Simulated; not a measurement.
# C2Ge2S8La2F, a composed functional: a self-consistent calculation at fixed positions

Program: an electronic-structure code (development build), plane waves with its own PAW datasets. The cell is a crystal's, with a point defect. It was generated, and needn't be a real material.

## Input

Lengths are in Å, energies in eV and positions fractional. Keys for the starting density, mixing and convergence are left out.

```yaml
crystal:
  lattice:
    - [6.103134, 0.039415, -0.056775]
    - [0.040475, 6.243739, 0.045584]
    - [-2.58405, 0.040036, 7.793799]
  atoms:
    - { symbol: C, position: [0.260606, 0.149, 0.540102] }
    - { symbol: C, position: [0.772173, 0.643807, 0.444923] }
    - { symbol: Ge, position: [0.191667, 0.589848, 0.314593] }
    - { symbol: Ge, position: [0.770169, 0.100907, 0.679084] }
    - { symbol: S, position: [0.012583, 0.884152, 0.288808] }
    - { symbol: S, position: [0.98301, 0.38429, 0.681843] }
    - { symbol: S, position: [0.058938, 0.872318, 0.762923] }
    - { symbol: S, position: [0.968696, 0.361955, 0.293859] }
    - { symbol: S, position: [0.582007, 0.076241, 0.845403] }
    - { symbol: S, position: [0.430548, 0.597779, 0.168037] }
    - { symbol: S, position: [0.565776, 0.045561, 0.413389] }
    - { symbol: S, position: [0.441375, 0.546245, 0.581538] }
    - { symbol: La, position: [0.267269, 0.128151, 0.052807] }
    - { symbol: La, position: [0.741645, 0.637687, 0.941816] }
    - { symbol: F, position: [0.170037, 0.823284, 0.532438] }
kpoints:
  mp_grid: { grid: [3, 3, 3], shift: [0.5, 0.5, 0.0] }
magnetization:
  spin_polarized: false
scf:
  occupations: { method: fermi_dirac }
  lower_state_search: "off"
hamiltonian:
  pseudopotentials: { kind: paw }
  xc: { exchange: r2scan, correlation: pbe }
total_charge: 2
basis:
  ecutwfc: 500
```

## Result

- Free energy: -29702.7334 eV per cell, -1980.1822 eV per atom (its zero depends on the PAW datasets)
- Energy extrapolated to zero smearing: -29702.6659 eV per cell
- Valence electrons: 111
- k-points at the start of the run: 14
- Spin: not polarised

Electrons near each atom are the smooth valence density's integral over a sphere (radii in Å: C 1.06, Ge 1.40, S 1.32, La 1.40, F 0.96). The spheres may overlap, only waves up to 11 Å⁻¹ are summed, and the values aren't ionic charges.

| Atom | Electrons |
|---|---|
| C 1 | 2.84 |
| C 2 | 2.82 |
| Ge 3 | 13.96 |
| Ge 4 | 13.66 |
| S 5 | 5.43 |
| S 6 | 5.22 |
| S 7 | 5.38 |
| S 8 | 5.52 |
| S 9 | 5.50 |
| S 10 | 5.34 |
| S 11 | 5.27 |
| S 12 | 5.18 |
| La 13 | 7.97 |
| La 14 | 7.95 |
| F 15 | 6.69 |

Long-wave Fourier components of the smooth valence density, as its integral over the cell times exp(-iG·r), in electrons:

| h k l | d, Å | Re | Im |
|---|---|---|---|
| 0 0 1 | 7.769 | -15.4 | 0.67 |
| 0 1 0 | 6.243 | 3.35 | 5.87 |
| 1 0 0 | 5.774 | 9.45 | -5.14 |
| 1 0 -1 | 5.579 | 15.9 | 6.43 |
| 0 1 1 | 4.902 | 10.2 | 15.1 |
| 0 1 -1 | 4.832 | -10.9 | -20.8 |
| 1 1 0 | 4.275 | 6.78 | 11.6 |
| 1 -1 0 | 4.204 | -9.81 | 3.90 |
| 1 1 -1 | 4.172 | -13.8 | -16.3 |
| 1 -1 -1 | 4.148 | 13.5 | -8.56 |
| 1 0 1 | 4.049 | -27.2 | 2.62 |
| 0 0 2 | 3.884 | -8.16 | -0.30 |
| 1 0 -2 | 3.852 | -12.4 | -6.54 |
| 1 1 1 | 3.428 | -10.5 | -5.59 |

This state isn't known to be the ground state.
